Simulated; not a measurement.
# Ga2, a composed functional: a self-consistent calculation at fixed positions

Program: an electronic-structure code (development build), plane waves with its own PAW datasets. The system is an isolated atom, molecule or cluster in a periodic box.

## Input

Lengths are in Å, energies in eV and positions fractional. Keys for the starting density, mixing and convergence are left out.

```yaml
crystal:
  lattice:
    - [13.357914, 0.0, 0.0]
    - [0.0, 13.55339, 0.0]
    - [0.0, 0.0, 10.206365]
  atoms:
    - { symbol: Ga, position: [0.437354, 0.723588, 0.24454] }
    - { symbol: Ga, position: [0.315156, 0.563768, 0.375199] }
kpoints:
  mp_grid: { grid: [1, 1, 1], shift: [0.0, 0.0, 0.0] }
magnetization:
  spin_polarized: false
scf:
  occupations: { method: fermi_dirac }
  lower_state_search: "off"
hamiltonian:
  pseudopotentials: { kind: paw }
  xc: { exchange: { slater: 0.85, rpw86: 0.15 }, correlation: lda }
basis:
  ecutwfc: 420
```

## Result

- Free energy: -7451.6170 eV per cell, -3725.8085 eV per atom (its zero depends on the PAW datasets)
- Energy extrapolated to zero smearing: -7451.4457 eV per cell
- Valence electrons: 26
- k-points at the start of the run: 1
- Spin: not polarised

Electrons near each atom are the smooth valence density's integral over a sphere (radii in Å: Ga 1.40). The spheres may overlap, only waves up to 11 Å⁻¹ are summed, and the values aren't ionic charges.

| Atom | Electrons |
|---|---|
| Ga 1 | 11.55 |
| Ga 2 | 11.55 |

Long-wave Fourier components of the smooth valence density, as its integral over the cell times exp(-iG·r), in electrons:

| h k l | d, Å | Re | Im |
|---|---|---|---|
| 0 1 0 | 13.553 | -13.8 | 17.4 |
| 1 0 0 | 13.358 | -16.7 | -16.5 |
| 0 0 1 | 10.206 | -8.39 | -21.2 |
| 1 1 0 | 9.514 | 15.5 | -1.95 |
| 1 -1 0 | 9.514 | -2.69 | 24.5 |
| 0 1 1 | 8.153 | 23.3 | 6.99 |
| 0 1 -1 | 8.153 | -7.45 | -12.8 |
| 1 0 1 | 8.110 | -9.52 | 22.4 |
| 1 0 -1 | 8.110 | 15.5 | -6.88 |
| 1 1 1 | 6.959 | -10.2 | -18.6 |
| 1 1 -1 | 6.959 | -1.59 | 6.19 |
| 1 -1 1 | 6.959 | 19.8 | -5.42 |
| 1 -1 -1 | 6.959 | -20.2 | -10.7 |
| 0 2 0 | 6.777 | -2.94 | -12.3 |

This state isn't known to be the ground state.
